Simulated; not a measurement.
# Ge4Te4, a composed functional: a self-consistent calculation at fixed positions

Program: an electronic-structure code (development build), plane waves with its own PAW datasets. The cell is a crystal's, with a point defect. It was generated, and needn't be a real material.

## Input

Lengths are in Å, energies in eV and positions fractional. Keys for the starting density, mixing and convergence are left out.

```yaml
crystal:
  lattice:
    - [7.55037, 0.011446, -0.010258]
    - [0.006096, 4.000709, 0.01003]
    - [-0.007932, 0.014561, 5.775906]
  atoms:
    - { symbol: Ge, position: [0.077913, 0.242376, 0.804387] }
    - { symbol: Ge, position: [0.430008, 0.750219, 0.316787] }
    - { symbol: Ge, position: [0.578177, 0.269698, 0.707473] }
    - { symbol: Te, position: [0.928051, 0.755919, 0.173185] }
    - { symbol: Te, position: [0.1784, 0.229933, 0.348898] }
    - { symbol: Ge, position: [0.342379, 0.76888, 0.895765] }
    - { symbol: Te, position: [0.657394, 0.244585, 0.121829] }
    - { symbol: Te, position: [0.831766, 0.753952, 0.606177] }
kpoints:
  mp_grid: { grid: [3, 5, 3], shift: [0.0, 0.0, 0.0] }
magnetization:
  spin_polarized: false
scf:
  occupations: { method: tetrahedron }
  lower_state_search: "off"
hamiltonian:
  pseudopotentials: { kind: paw }
  xc: { exchange: rpbe, correlation: lda }
basis:
  ecutwfc: 420
```

## Result

- Free energy: -45531.3326 eV per cell, -5691.4166 eV per atom (its zero depends on the PAW datasets)
- Valence electrons: 120
- k-points at the start of the run: 23
- Spin: not polarised

Electrons near each atom are the smooth valence density's integral over a sphere (radii in Å: Ge 1.40, Te 1.40). The spheres may overlap, only waves up to 11 Å⁻¹ are summed, and the values aren't ionic charges.

| Atom | Electrons |
|---|---|
| Ge 1 | 12.78 |
| Ge 2 | 12.97 |
| Ge 3 | 12.94 |
| Te 4 | 14.31 |
| Te 5 | 14.27 |
| Ge 6 | 12.80 |
| Te 7 | 14.32 |
| Te 8 | 14.26 |

Long-wave Fourier components of the smooth valence density, as its integral over the cell times exp(-iG·r), in electrons:

| h k l | d, Å | Re | Im |
|---|---|---|---|
| 1 0 0 | 7.550 | -0.50 | 1.50 |
| 0 0 1 | 5.776 | 3.16 | -4.03 |
| 1 0 -1 | 4.594 | 0.29 | -0.81 |
| 1 0 1 | 4.581 | -4.79 | -1.24 |
| 0 1 0 | 4.001 | 3.04 | 0.12 |
| 2 0 0 | 3.775 | 4.44 | -0.40 |
| 1 1 0 | 3.539 | 0.43 | -1.70 |
| 1 -1 0 | 3.531 | 3.07 | -3.08 |
| 0 1 1 | 3.297 | 10.8 | -3.08 |
| 0 1 -1 | 3.281 | -8.96 | -0.13 |
| 2 0 -1 | 3.164 | -4.07 | -3.03 |
| 2 0 1 | 3.156 | 8.48 | 0.03 |
| 1 1 1 | 3.022 | 16.8 | 2.45 |
| 1 -1 -1 | 3.020 | -18.9 | 0.01 |

This state isn't known to be the ground state.
